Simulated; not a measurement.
# Zn4Pd2O8, r2SCAN: a self-consistent calculation at fixed positions

Program: an electronic-structure code (development build), plane waves with its own PAW datasets. The cell is strained, with displaced atoms. It was generated, and needn't be a real material.

## Input

Lengths are in Å, energies in eV and positions fractional. Keys for the starting density, mixing and convergence are left out.

```yaml
crystal:
  lattice:
    - [-0.106693, 4.171673, 4.220589]
    - [4.155922, -0.122369, 4.236264]
    - [4.06272, 4.094147, -0.029167]
  atoms:
    - { symbol: Zn, position: [0.486005, 0.501067, 0.519596] }
    - { symbol: Zn, position: [0.98661, 0.514829, 0.505036] }
    - { symbol: Zn, position: [0.506115, 0.495101, 8.9e-05] }
    - { symbol: Zn, position: [0.483623, 0.000296, 0.506154] }
    - { symbol: Pd, position: [0.881964, 0.869888, 0.882918] }
    - { symbol: Pd, position: [0.123755, 0.125926, 0.122748] }
    - { symbol: O, position: [0.249968, 0.239765, 0.265102] }
    - { symbol: O, position: [0.250424, 0.755459, 0.761638] }
    - { symbol: O, position: [0.242922, 0.234883, 0.768536] }
    - { symbol: O, position: [0.746929, 0.250974, 0.748907] }
    - { symbol: O, position: [0.735959, 0.244219, 0.25448] }
    - { symbol: O, position: [0.74128, 0.748857, 0.767548] }
    - { symbol: O, position: [0.239336, 0.75769, 0.251868] }
    - { symbol: O, position: [0.746804, 0.764476, 0.248005] }
kpoints:
  mp_grid: { grid: [4, 4, 4], shift: [0.0, 0.0, 0.0] }
magnetization:
  spin_polarized: false
scf:
  occupations: { method: fermi_dirac }
  lower_state_search: "off"
hamiltonian:
  pseudopotentials: { kind: paw }
  xc: r2scan
basis:
  ecutwfc: 500
```

## Result

- Free energy: -31809.7357 eV per cell, -2272.1240 eV per atom (its zero depends on the PAW datasets)
- Energy extrapolated to zero smearing: -31809.6416 eV per cell
- Valence electrons: 132
- k-points at the start of the run: 36
- Spin: not polarised

Electrons near each atom are the smooth valence density's integral over a sphere (radii in Å: Zn 1.40, Pd 1.40, O 0.95). The spheres may overlap, only waves up to 11 Å⁻¹ are summed, and the values aren't ionic charges.

| Atom | Electrons |
|---|---|
| Zn 1 | 11.46 |
| Zn 2 | 11.50 |
| Zn 3 | 11.66 |
| Zn 4 | 11.75 |
| Pd 5 | 18.63 |
| Pd 6 | 18.69 |
| O 7 | 5.76 |
| O 8 | 5.79 |
| O 9 | 5.85 |
| O 10 | 5.73 |
| O 11 | 5.70 |
| O 12 | 5.77 |
| O 13 | 5.74 |
| O 14 | 5.80 |

Long-wave Fourier components of the smooth valence density, as its integral over the cell times exp(-iG·r), in electrons:

| h k l | d, Å | Re | Im |
|---|---|---|---|
| 0 1 0 | 4.938 | 2.18 | 0.94 |
| 1 0 0 | 4.914 | 0.76 | -1.01 |
| 0 0 1 | 4.792 | 2.24 | 1.47 |
| 1 1 1 | 4.748 | 1.66 | 1.01 |
| 1 1 0 | 4.243 | 0.31 | -0.57 |
| 1 0 1 | 4.190 | 1.56 | 0.16 |
| 0 1 1 | 4.159 | 0.23 | -1.96 |
| 1 -1 0 | 3.025 | 22.8 | -3.70 |
| 0 1 -1 | 2.998 | 22.6 | 2.04 |
| 1 0 -1 | 2.975 | 22.4 | 2.24 |
| 2 1 1 | 2.966 | -22.3 | 0.26 |
| 1 2 1 | 2.965 | -22.2 | 1.26 |
| 1 1 2 | 2.884 | -22.1 | -1.58 |
| 1 -1 1 | 2.569 | 30.7 | 0.54 |

This state isn't known to be the ground state.
